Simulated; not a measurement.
# K4Co2F10, PBE: a self-consistent calculation at fixed positions

Program: an electronic-structure code (development build), plane waves with its own PAW datasets. The cell is a known structure type with other elements put in, then strained and with its atoms displaced. It was generated, and needn't be a real material.

## Input

Lengths are in Å, energies in eV and positions fractional. Keys for the starting density, mixing and convergence are left out.

```yaml
crystal:
  lattice:
    - [0.012621, 5.93544, 0.001501]
    - [6.776372, -2.953305, -0.010905]
    - [3.594728, 0.005932, -6.656609]
  atoms:
    - { symbol: K, position: [0.448049, 0.958397, 0.217926] }
    - { symbol: K, position: [0.528069, 0.084769, 0.761822] }
    - { symbol: K, position: [0.165757, 0.301261, 0.269904] }
    - { symbol: K, position: [0.822245, 0.639957, 0.76231] }
    - { symbol: Co, position: [0.226928, 0.35438, 0.741181] }
    - { symbol: Co, position: [0.817199, 0.583432, 0.295107] }
    - { symbol: F, position: [0.547958, 0.537033, 0.480419] }
    - { symbol: F, position: [0.938888, 0.493436, 0.48586] }
    - { symbol: F, position: [0.073057, 0.139342, 0.617749] }
    - { symbol: F, position: [0.933874, 0.876624, 0.34161] }
    - { symbol: F, position: [0.326114, 0.650956, 0.689726] }
    - { symbol: F, position: [0.629692, 0.301135, 0.298136] }
    - { symbol: F, position: [0.360921, 0.259197, 0.894943] }
    - { symbol: F, position: [0.065008, 0.698597, 0.07868] }
    - { symbol: F, position: [0.653743, 0.72866, 0.073458] }
    - { symbol: F, position: [0.903126, 0.269793, 0.935182] }
kpoints:
  mp_grid: { grid: [4, 3, 3], shift: [0.5, 0.5, 0.5] }
magnetization:
  spin_polarized: false
scf:
  occupations: { method: fermi_dirac }
  lower_state_search: "off"
hamiltonian:
  pseudopotentials: { kind: paw }
  xc: pbe
basis:
  ecutwfc: 420
```

## Result

- Free energy: -24491.5100 eV per cell, -1530.7194 eV per atom (its zero depends on the PAW datasets)
- Energy extrapolated to zero smearing: -24491.3801 eV per cell
- Valence electrons: 140
- k-points at the start of the run: 18
- Spin: not polarised

Electrons near each atom are the smooth valence density's integral over a sphere (radii in Å: K 1.40, Co 1.39, F 0.96). The spheres may overlap, only waves up to 11 Å⁻¹ are summed, and the values aren't ionic charges.

| Atom | Electrons |
|---|---|
| K 1 | 7.80 |
| K 2 | 7.85 |
| K 3 | 7.87 |
| K 4 | 7.82 |
| Co 5 | 18.22 |
| Co 6 | 18.04 |
| F 7 | 6.66 |
| F 8 | 6.84 |
| F 9 | 6.66 |
| F 10 | 6.63 |
| F 11 | 6.65 |
| F 12 | 6.66 |
| F 13 | 7.02 |
| F 14 | 6.68 |
| F 15 | 6.64 |
| F 16 | 6.64 |

Long-wave Fourier components of the smooth valence density, as its integral over the cell times exp(-iG·r), in electrons:

| h k l | d, Å | Re | Im |
|---|---|---|---|
| 0 0 1 | 6.651 | -6.48 | -1.44 |
| 0 1 1 | 6.120 | 33.3 | -0.10 |
| 0 1 0 | 5.963 | -30.4 | -7.96 |
| 1 0 0 | 5.322 | 9.11 | 2.83 |
| 1 -1 0 | 5.305 | 14.7 | -11.2 |
| 1 0 1 | 4.667 | 23.7 | -8.15 |
| 1 -1 -1 | 4.658 | 18.5 | -3.62 |
| 1 0 -1 | 3.783 | -32.5 | 2.27 |
| 1 -1 1 | 3.775 | -32.4 | 9.99 |
| 0 1 2 | 3.767 | 16.8 | 1.16 |
| 0 1 -1 | 3.658 | -9.46 | -0.11 |
| 1 1 1 | 3.583 | -17.9 | 5.60 |
| 1 -2 -1 | 3.568 | -11.7 | -1.54 |
| 0 2 1 | 3.390 | -20.1 | -5.17 |

This state isn't known to be the ground state.
